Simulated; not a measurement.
# ZnO4C4H4, PBE: a self-consistent calculation at fixed positions

Program: an electronic-structure code (development build), plane waves with its own PAW datasets. The cell is strained, with displaced atoms. It was generated, and needn't be a real material.

## Input

Lengths are in Å, energies in eV and positions fractional. Keys for the starting density, mixing and convergence are left out.

```yaml
crystal:
  lattice:
    - [3.70902, 2.915323, -0.064124]
    - [3.706882, -2.912613, -0.020697]
    - [2.007192, 0.043739, -5.727648]
  atoms:
    - { symbol: Zn, position: [0.98849, 0.987378, 0.992383] }
    - { symbol: O, position: [0.829193, 0.221358, 0.751515] }
    - { symbol: O, position: [0.825578, 0.202867, 0.244857] }
    - { symbol: C, position: [0.379461, 0.41978, 0.581914] }
    - { symbol: C, position: [0.575821, 0.590607, 0.434925] }
    - { symbol: H, position: [0.235106, 0.542127, 0.671418] }
    - { symbol: H, position: [0.457168, 0.774575, 0.327531] }
    - { symbol: H, position: [0.274779, 0.301813, 0.520884] }
    - { symbol: H, position: [0.696004, 0.694043, 0.494564] }
    - { symbol: C, position: [0.547195, 0.21189, 0.746286] }
    - { symbol: C, position: [0.793295, 0.473075, 0.243639] }
    - { symbol: O, position: [0.403567, 0.024656, 0.874729] }
    - { symbol: O, position: [0.977165, 0.580934, 0.10851] }
kpoints:
  mp_grid: { grid: [4, 4, 3], shift: [0.5, 0.0, 0.5] }
magnetization:
  spin_polarized: false
scf:
  occupations: { method: fermi_dirac }
  lower_state_search: "off"
hamiltonian:
  pseudopotentials: { kind: paw }
  xc: pbe
basis:
  ecutwfc: 420
```

## Result

- Free energy: -6652.0775 eV per cell, -511.6983 eV per atom (its zero depends on the PAW datasets)
- Energy extrapolated to zero smearing: -6652.0775 eV per cell
- Valence electrons: 56
- k-points at the start of the run: 24
- Spin: not polarised

Electrons near each atom are the smooth valence density's integral over a sphere (radii in Å: Zn 1.40, O 0.95, C 1.06, H 0.66). The spheres may overlap, only waves up to 11 Å⁻¹ are summed, and the values aren't ionic charges.

| Atom | Electrons |
|---|---|
| Zn 1 | 12.30 |
| O 2 | 5.90 |
| O 3 | 6.05 |
| C 4 | 5.34 |
| C 5 | 5.19 |
| H 6 | 1.11 |
| H 7 | 0.89 |
| H 8 | 0.97 |
| H 9 | 0.98 |
| C 10 | 5.55 |
| C 11 | 6.43 |
| O 12 | 6.07 |
| O 13 | 6.26 |

Long-wave Fourier components of the smooth valence density, as its integral over the cell times exp(-iG·r), in electrons:

| h k l | d, Å | Re | Im |
|---|---|---|---|
| 0 0 1 | 5.704 | 10.3 | 1.31 |
| 0 1 0 | 4.481 | 4.17 | -9.94 |
| 1 0 0 | 4.461 | 7.49 | 9.74 |
| 1 0 1 | 3.987 | 22.2 | -7.70 |
| 0 1 1 | 3.944 | 21.1 | 9.67 |
| 1 1 1 | 3.564 | -3.71 | 1.26 |
| 1 1 0 | 3.485 | 10.5 | -1.29 |
| 0 1 -1 | 3.214 | 7.83 | -6.16 |
| 1 0 -1 | 3.177 | 8.23 | 7.48 |
| 1 -1 0 | 2.914 | -1.38 | -1.31 |
| 0 0 2 | 2.852 | -0.24 | 0.01 |
| 1 1 2 | 2.706 | 6.51 | 4.19 |
| 1 0 2 | 2.701 | 4.51 | -16.0 |
| 0 1 2 | 2.671 | 4.10 | 20.3 |

This state isn't known to be the ground state.
